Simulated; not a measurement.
# N4H8MnCl2, r2SCAN: a self-consistent calculation at fixed positions

Program: an electronic-structure code (development build), plane waves with its own PAW datasets. The cell matches entry 8104211 of the Crystallography Open Database, at 0.975 times its volume per atom.

## Input

Lengths are in Å, energies in eV and positions fractional. Keys for the starting density, mixing and convergence are left out.

```yaml
crystal:
  lattice:
    - [4.50213345, 3.9715957, 0.0]
    - [4.50213345, -3.9715957, 0.0]
    - [1.13688786, 0.0, -4.09949001]
  atoms:
    - { symbol: "N", position: [0.2477, 0.8489, 0.6113] }
    - { symbol: "N", position: [0.1511, 0.7523, 0.3887] }
    - { symbol: "N", position: [0.7523, 0.1511, 0.3887] }
    - { symbol: "N", position: [0.8489, 0.2477, 0.6113] }
    - { symbol: H, position: [0.33, 0.988, 0.48] }
    - { symbol: H, position: [0.012, 0.67, 0.52] }
    - { symbol: H, position: [0.67, 0.012, 0.52] }
    - { symbol: H, position: [0.988, 0.33, 0.48] }
    - { symbol: Mn, position: [0.0, 0.0, 0.0] }
    - { symbol: Cl, position: [0.283, 0.283, 0.0] }
    - { symbol: Cl, position: [0.717, 0.717, 0.0] }
    - { symbol: H, position: [0.367, 0.729, 0.703] }
    - { symbol: H, position: [0.271, 0.633, 0.297] }
    - { symbol: H, position: [0.633, 0.271, 0.297] }
    - { symbol: H, position: [0.729, 0.367, 0.703] }
kpoints:
  mp_grid: { grid: [3, 3, 5], shift: [0.0, 0.0, 0.5] }
magnetization:
  spin_polarized: false
scf:
  occupations: { method: cold, width: 0.0733 }
  lower_state_search: "off"
hamiltonian:
  pseudopotentials: { kind: paw }
  xc: r2scan
basis:
  ecutwfc: 500
```

## Result

- Free energy: -7741.8496 eV per cell, -516.1233 eV per atom (its zero depends on the PAW datasets)
- Energy extrapolated to zero smearing: -7741.8461 eV per cell
- Valence electrons: 57
- k-points at the start of the run: 16
- Spin: not polarised

Electrons near each atom are the smooth valence density's integral over a sphere (radii in Å: N 1.02, H 0.66, Mn 1.40, Cl 1.28). The spheres may overlap, only waves up to 11 Å⁻¹ are summed, and the values aren't ionic charges.

| Atom | Electrons |
|---|---|
| N 1 | 5.48 |
| N 2 | 5.48 |
| N 3 | 5.48 |
| N 4 | 5.48 |
| H 5 | 0.94 |
| H 6 | 0.94 |
| H 7 | 0.94 |
| H 8 | 0.94 |
| Mn 9 | 14.19 |
| Cl 10 | 6.22 |
| Cl 11 | 6.22 |
| H 12 | 0.94 |
| H 13 | 0.94 |
| H 14 | 0.94 |
| H 15 | 0.94 |

Long-wave Fourier components of the smooth valence density, as its integral over the cell times exp(-iG·r), in electrons:

| h k l | d, Å | Re | Im |
|---|---|---|---|
| 0 1 0 | 5.859 | 15.9 | 0.00 |
| 1 0 0 | 5.859 | 15.9 | 0.00 |
| 1 1 0 | 4.338 | 17.6 | 0.00 |
| 0 0 1 | 4.099 | 6.20 | 0.00 |
| 1 -1 0 | 3.972 | 5.37 | 0.00 |
| 0 1 1 | 3.686 | 6.39 | 0.00 |
| 1 0 1 | 3.686 | 6.39 | 0.00 |
| 1 1 1 | 3.480 | 1.20 | 0.00 |
| 0 1 -1 | 3.106 | 5.17 | 0.00 |
| 1 0 -1 | 3.106 | 5.17 | 0.00 |
| 0 2 0 | 2.929 | -5.43 | 0.00 |
| 2 0 0 | 2.929 | -5.43 | 0.00 |
| 1 -1 1 | 2.853 | 25.9 | 0.00 |
| 1 -1 -1 | 2.853 | 25.9 | 0.00 |

This state isn't known to be the ground state.
